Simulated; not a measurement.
# Yb2S2, r2SCAN: a self-consistent calculation at fixed positions

Program: an electronic-structure code (development build), plane waves with its own PAW datasets. The cell is a known structure type with other elements put in, at an estimated volume. It was generated, and needn't be a real material.

## Input

Lengths are in Å, energies in eV and positions fractional. Keys for the starting density, mixing and convergence are left out.

```yaml
crystal:
  lattice:
    - [3.630696, 0.0, 0.0]
    - [-1.815348, 3.14428, 0.0]
    - [0.0, 0.0, 6.28132]
  atoms:
    - { symbol: Yb, position: [0.0, 0.0, 0.0], spin: 1.0 }
    - { symbol: Yb, position: [0.0, 0.0, 0.5], spin: -1.0 }
    - { symbol: S, position: [0.33333, 0.66667, 0.25] }
    - { symbol: S, position: [0.66666, 0.33333, 0.75] }
kpoints:
  mp_grid: { grid: [6, 6, 3], shift: [0.0, 0.0, 0.0] }
magnetization:
  spin_polarized: true
scf:
  occupations: { method: fermi_dirac }
hamiltonian:
  pseudopotentials: { kind: paw }
  xc: r2scan
basis:
  ecutwfc: 500
```

## Result

- Free energy: -29431.6107 eV per cell, -7357.9027 eV per atom (its zero depends on the PAW datasets)
- Energy extrapolated to zero smearing: -29431.5435 eV per cell
- Valence electrons: 60
- k-points at the start of the run: 17
- Spin: collinear, with every site's spin moment under 0.01 μB

Electrons near each atom are the smooth valence density's integral over a sphere (radii in Å: Yb 1.40, S 1.32). The spheres may overlap, only waves up to 11 Å⁻¹ are summed, and the values aren't ionic charges.

| Atom | Electrons |
|---|---|
| Yb 1 | 22.41 |
| Yb 2 | 22.41 |
| S 3 | 5.72 |
| S 4 | 5.72 |

Long-wave Fourier components of the smooth valence density, as its integral over the cell times exp(-iG·r), in electrons:

| h k l | d, Å | Re | Im |
|---|---|---|---|
| 0 1 0 | 3.144 | 31.0 | 0.00 |
| 1 0 0 | 3.144 | 31.0 | 0.00 |
| 1 -1 0 | 3.144 | 31.0 | 0.00 |
| 0 0 2 | 3.141 | 27.9 | 0.00 |
| 0 1 1 | 2.812 | 4.18 | 0.00 |
| 0 1 -1 | 2.812 | -4.18 | 0.00 |
| 1 0 1 | 2.812 | -4.18 | 0.00 |
| 1 0 -1 | 2.812 | 4.18 | 0.00 |
| 1 -1 1 | 2.812 | 4.18 | 0.00 |
| 1 -1 -1 | 2.812 | -4.18 | 0.00 |
| 0 1 2 | 2.222 | 27.7 | 0.00 |
| 0 1 -2 | 2.222 | 27.7 | 0.00 |
| 1 0 2 | 2.222 | 27.7 | 0.00 |
| 1 0 -2 | 2.222 | 27.7 | 0.00 |

This state isn't known to be the ground state.
